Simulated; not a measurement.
# Nb2La3N5, r2SCAN: a self-consistent calculation at fixed positions

Program: an electronic-structure code (development build), plane waves with its own PAW datasets. The cell is a crystal's, with a point defect. It was generated, and needn't be a real material.

## Input

Lengths are in Å, energies in eV and positions fractional. Keys for the starting density, mixing and convergence are left out.

```yaml
crystal:
  lattice:
    - [0.060054, 4.188443, 0.034183]
    - [4.133816, 0.060054, 0.011933]
    - [2.067388, 2.039609, -10.295254]
  atoms:
    - { symbol: Nb, position: [0.402107, 0.400091, 0.201449] }
    - { symbol: Nb, position: [0.587913, 0.608951, 0.797376] }
    - { symbol: La, position: [0.987307, 0.996568, 0.001312] }
    - { symbol: La, position: [0.837419, 0.832539, 0.359722] }
    - { symbol: La, position: [0.170907, 0.179478, 0.633615] }
    - { symbol: "N", position: [0.300877, 0.30928, 0.395854] }
    - { symbol: "N", position: [0.702318, 0.70861, 0.604812] }
    - { symbol: "N", position: [0.920248, 0.416001, 0.168652] }
    - { symbol: "N", position: [0.414762, 0.915765, 0.167189] }
    - { symbol: "N", position: [0.088185, 0.578456, 0.833692] }
kpoints:
  mp_grid: { grid: [5, 5, 2], shift: [0.5, 0.0, 0.0] }
magnetization:
  spin_polarized: false
scf:
  occupations: { method: fermi_dirac, width: 0.06 }
  lower_state_search: "off"
hamiltonian:
  pseudopotentials: { kind: paw }
  xc: r2scan
basis:
  ecutwfc: 500
```

## Result

- Free energy: -29858.6986 eV per cell, -2985.8699 eV per atom (its zero depends on the PAW datasets)
- Energy extrapolated to zero smearing: -29858.6693 eV per cell
- Valence electrons: 84
- k-points at the start of the run: 26
- Spin: not polarised

Electrons near each atom are the smooth valence density's integral over a sphere (radii in Å: Nb 1.40, La 1.40, N 1.02). The spheres may overlap, only waves up to 11 Å⁻¹ are summed, and the values aren't ionic charges.

| Atom | Electrons |
|---|---|
| Nb 1 | 11.72 |
| Nb 2 | 11.50 |
| La 3 | 8.18 |
| La 4 | 8.14 |
| La 5 | 8.16 |
| N 6 | 4.82 |
| N 7 | 4.80 |
| N 8 | 4.89 |
| N 9 | 4.90 |
| N 10 | 4.85 |

Long-wave Fourier components of the smooth valence density, as its integral over the cell times exp(-iG·r), in electrons:

| h k l | d, Å | Re | Im |
|---|---|---|---|
| 0 0 1 | 10.317 | 3.79 | -4.54 |
| 0 0 2 | 5.159 | -16.0 | -4.12 |
| 1 0 0 | 4.116 | -1.51 | -2.38 |
| 1 0 1 | 4.090 | -2.83 | 1.71 |
| 0 1 0 | 4.056 | -8.44 | 2.38 |
| 0 1 1 | 4.048 | -10.0 | -1.55 |
| 1 0 -1 | 3.602 | 6.01 | -2.75 |
| 0 1 -1 | 3.551 | 7.05 | 4.08 |
| 1 0 2 | 3.551 | 8.14 | 4.08 |
| 0 1 2 | 3.534 | 7.04 | -4.35 |
| 0 0 3 | 3.439 | -7.52 | 0.33 |
| 1 1 1 | 2.984 | 21.5 | -0.29 |
| 1 0 -2 | 2.963 | 13.4 | -1.28 |
| 0 1 -2 | 2.928 | 19.0 | 1.37 |

This state isn't known to be the ground state.
